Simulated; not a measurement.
# Ti4P2S2, r2SCAN +U: a self-consistent calculation at fixed positions

Program: an electronic-structure code (development build), plane waves with its own PAW datasets. The cell is a known structure type with other elements put in, at an estimated volume. It was generated, and needn't be a real material.

## Input

Lengths are in Å, energies in eV and positions fractional. Keys for the starting density, mixing and convergence are left out.

```yaml
crystal:
  lattice:
    - [1.68722634, 2.92235982, 0.0]
    - [-1.68722634, 2.92235982, 0.0]
    - [0.0, 0.0, 11.77378867]
  atoms:
    - { symbol: Ti, position: [0.33333, 0.33334, 0.099], spin: 1.0 }
    - { symbol: Ti, position: [0.66666, 0.66667, 0.599], spin: -1.0 }
    - { symbol: Ti, position: [0.33333, 0.33334, 0.401], spin: 1.0 }
    - { symbol: Ti, position: [0.66667, 0.66667, 0.901], spin: -1.0 }
    - { symbol: P, position: [0.0, 0.0, 0.0] }
    - { symbol: P, position: [0.0, 0.0, 0.5] }
    - { symbol: S, position: [0.66667, 0.66666, 0.25] }
    - { symbol: S, position: [0.33334, 0.33333, 0.75] }
kpoints:
  mp_grid: { grid: [6, 6, 2], shift: [0.0, 0.0, 0.5] }
magnetization:
  spin_polarized: true
scf:
  occupations: { method: fermi_dirac }
hamiltonian:
  pseudopotentials: { kind: paw }
  xc: r2scan
  hubbard:
    projectors: all-electron-ortho-atomic
    sites: [{ species: Ti, l: d, u_eff: 3.05 }]
basis:
  ecutwfc: 500
```

## Result

- Free energy: -13345.0132 eV per cell, -1668.1266 eV per atom (its zero depends on the PAW datasets)
- Energy extrapolated to zero smearing: -13344.9872 eV per cell
- Valence electrons: 70
- k-points at the start of the run: 36 (the crystal's symmetry wasn't imposed)
- Spin: collinear
- Total spin moment of the cell: about 0.0 μB

Electrons near each atom are the smooth valence density's integral over a sphere (radii in Å: Ti 1.40, P 1.39, S 1.32). The spheres may overlap, only waves up to 11 Å⁻¹ are summed, and the values aren't ionic charges. The spin moments are the program's own, from other spheres that don't overlap.

| Atom | Electrons | Spin moment, μB |
|---|---|---|
| Ti 1 | 11.35 | 0.72 |
| Ti 2 | 11.35 | -0.72 |
| Ti 3 | 11.35 | 0.72 |
| Ti 4 | 11.35 | -0.72 |
| P 5 | 5.70 | 0.00 |
| P 6 | 5.70 | 0.00 |
| S 7 | 5.51 | -0.04 |
| S 8 | 5.51 | 0.04 |

Long-wave Fourier components of the smooth valence density, as its integral over the cell times exp(-iG·r), in electrons:

| h k l | d, Å | Re | Im |
|---|---|---|---|
| 0 0 2 | 5.887 | 11.4 | 0.00 |
| 0 0 4 | 2.943 | -13.7 | 0.00 |
| 0 1 0 | 2.922 | -13.2 | 0.00 |
| 1 0 0 | 2.922 | -13.2 | 0.00 |
| 1 1 0 | 2.922 | -13.2 | 0.00 |
| 0 1 1 | 2.836 | -9.87 | 0.00 |
| 0 1 -1 | 2.836 | 9.87 | 0.00 |
| 1 0 1 | 2.836 | -9.81 | 0.00 |
| 1 0 -1 | 2.836 | 9.81 | 0.00 |
| 1 1 1 | 2.836 | 9.81 | 0.00 |
| 1 1 -1 | 2.836 | -9.81 | 0.00 |
| 0 1 2 | 2.618 | 0.43 | 0.00 |
| 0 1 -2 | 2.618 | 0.43 | 0.00 |
| 1 0 2 | 2.618 | 0.48 | 0.00 |

This state isn't known to be the ground state.
